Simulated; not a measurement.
# HgRb2I4, LDA: a self-consistent calculation at fixed positions

Program: an electronic-structure code (development build), plane waves with its own PAW datasets. The cell is a known structure type with other elements put in, then strained and with its atoms displaced. It was generated, and needn't be a real material.

## Input

Lengths are in Å, energies in eV and positions fractional. Keys for the starting density, mixing and convergence are left out.

```yaml
crystal:
  lattice:
    - [6.952872, 0.001845, 0.003501]
    - [0.001845, 6.951763, 0.000613]
    - [0.003501, 0.000613, 6.951826]
  atoms:
    - { symbol: Hg, position: [0.001004, 0.007705, 0.99408] }
    - { symbol: Rb, position: [0.9965, 0.500459, 0.505462] }
    - { symbol: Rb, position: [0.492257, 0.992472, 0.496672] }
    - { symbol: I, position: [0.272731, 0.268312, 0.225005] }
    - { symbol: I, position: [0.278543, 0.735976, 0.773482] }
    - { symbol: I, position: [0.733983, 0.724459, 0.220944] }
    - { symbol: I, position: [0.725969, 0.267427, 0.767872] }
kpoints:
  mp_grid: { grid: [3, 3, 3], shift: [0.5, 0.5, 0.5] }
magnetization:
  spin_polarized: false
scf:
  occupations: { method: fermi_dirac }
  lower_state_search: "off"
hamiltonian:
  pseudopotentials: { kind: paw }
  xc: lda
basis:
  ecutwfc: 420
```

## Result

- Free energy: -49291.5183 eV per cell, -7041.6455 eV per atom (its zero depends on the PAW datasets)
- Energy extrapolated to zero smearing: -49291.5168 eV per cell
- Valence electrons: 106
- k-points at the start of the run: 14
- Spin: not polarised

Electrons near each atom are the smooth valence density's integral over a sphere (radii in Å: Hg 1.40, Rb 1.40, I 1.40). The spheres may overlap, only waves up to 11 Å⁻¹ are summed, and the values aren't ionic charges.

| Atom | Electrons |
|---|---|
| Hg 1 | 18.34 |
| Rb 2 | 7.54 |
| Rb 3 | 7.56 |
| I 4 | 15.10 |
| I 5 | 15.11 |
| I 6 | 15.10 |
| I 7 | 15.10 |

Long-wave Fourier components of the smooth valence density, as its integral over the cell times exp(-iG·r), in electrons:

| h k l | d, Å | Re | Im |
|---|---|---|---|
| 1 0 0 | 6.953 | 9.32 | -0.16 |
| 0 0 1 | 6.952 | 12.3 | 0.94 |
| 0 1 0 | 6.952 | 10.8 | -0.54 |
| 1 0 1 | 4.918 | 15.1 | -0.27 |
| 1 1 0 | 4.917 | 4.30 | -2.36 |
| 0 1 1 | 4.916 | 15.2 | 0.98 |
| 0 1 -1 | 4.915 | 15.4 | -1.59 |
| 1 -1 0 | 4.915 | 4.34 | -0.58 |
| 1 0 -1 | 4.914 | 15.3 | 0.18 |
| 1 1 1 | 4.016 | 26.0 | 48.7 |
| 1 -1 1 | 4.014 | 26.2 | -47.4 |
| 1 1 -1 | 4.013 | 24.8 | -49.4 |
| 1 -1 -1 | 4.012 | 28.5 | 48.7 |
| 2 0 0 | 3.476 | -19.8 | 2.06 |

This state isn't known to be the ground state.
